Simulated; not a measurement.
# Li9Al4, PBE: a self-consistent calculation at fixed positions

Program: an electronic-structure code (development build), plane waves with its own PAW datasets. The cell matches entry 2107247 of the Crystallography Open Database, at 1.044 times its volume per atom.

## Input

Lengths are in Å, energies in eV and positions fractional. Keys for the starting density, mixing and convergence are left out.

```yaml
crystal:
  lattice:
    - [0.0, 4.564312, 0.0]
    - [-8.045173, -2.282156, 5.247914]
    - [1.671846, 0.0, 5.247914]
  atoms:
    - { symbol: Li, position: [0.7674, 0.5348, 0.8432] }
    - { symbol: Li, position: [0.2326, 0.4652, 0.1568] }
    - { symbol: Al, position: [0.8495, 0.699, 0.214] }
    - { symbol: Al, position: [0.1505, 0.301, 0.786] }
    - { symbol: Li, position: [0.9137, 0.8274, 0.6416] }
    - { symbol: Li, position: [0.0863, 0.1726, 0.3584] }
    - { symbol: Li, position: [0.5436, 0.0872, 0.6738] }
    - { symbol: Li, position: [0.4564, 0.9128, 0.3262] }
    - { symbol: Al, position: [0.6147, 0.2294, 0.0642] }
    - { symbol: Al, position: [0.3853, 0.7706, 0.9358] }
    - { symbol: Li, position: [0.692, 0.384, 0.472] }
    - { symbol: Li, position: [0.308, 0.616, 0.528] }
    - { symbol: Li, position: [0.0, 0.0, 0.0] }
kpoints:
  mp_grid: { grid: [4, 2, 4], shift: [0.0, 0.5, 0.5] }
magnetization:
  spin_polarized: false
scf:
  occupations: { method: fermi_dirac }
  lower_state_search: "off"
hamiltonian:
  pseudopotentials: { kind: paw }
  xc: pbe
basis:
  ecutwfc: 420
```

## Result

- Free energy: -3994.0654 eV per cell, -307.2358 eV per atom (its zero depends on the PAW datasets)
- Energy extrapolated to zero smearing: -3993.9881 eV per cell
- Valence electrons: 39
- k-points at the start of the run: 16
- Spin: not polarised

Electrons near each atom are the smooth valence density's integral over a sphere (radii in Å: Li 1.40, Al 1.40). The spheres may overlap, only waves up to 11 Å⁻¹ are summed, and the values aren't ionic charges.

| Atom | Electrons |
|---|---|
| Li 1 | 2.59 |
| Li 2 | 2.59 |
| Al 3 | 1.92 |
| Al 4 | 1.92 |
| Li 5 | 2.65 |
| Li 6 | 2.65 |
| Li 7 | 2.58 |
| Li 8 | 2.58 |
| Al 9 | 1.92 |
| Al 10 | 1.92 |
| Li 11 | 2.64 |
| Li 12 | 2.64 |
| Li 13 | 2.60 |

Long-wave Fourier components of the smooth valence density, as its integral over the cell times exp(-iG·r), in electrons:

| h k l | d, Å | Re | Im |
|---|---|---|---|
| 0 1 0 | 9.258 | -0.41 | 0.00 |
| 0 0 1 | 5.309 | -0.83 | 0.00 |
| 0 1 1 | 5.248 | -0.38 | 0.00 |
| 0 2 0 | 4.629 | 0.97 | 0.00 |
| 1 0 0 | 4.432 | 0.17 | 0.00 |
| 1 -1 0 | 4.432 | 0.16 | 0.00 |
| 0 1 -1 | 4.153 | 1.14 | 0.00 |
| 0 2 1 | 4.067 | 3.08 | 0.00 |
| 1 1 0 | 3.670 | 0.53 | 0.00 |
| 1 -2 0 | 3.670 | 0.54 | 0.00 |
| 1 0 1 | 3.514 | -1.06 | 0.00 |
| 1 -1 -1 | 3.514 | -1.07 | 0.00 |
| 1 0 -1 | 3.300 | 5.93 | 0.00 |
| 1 -1 1 | 3.300 | 5.95 | 0.00 |

This state isn't known to be the ground state.
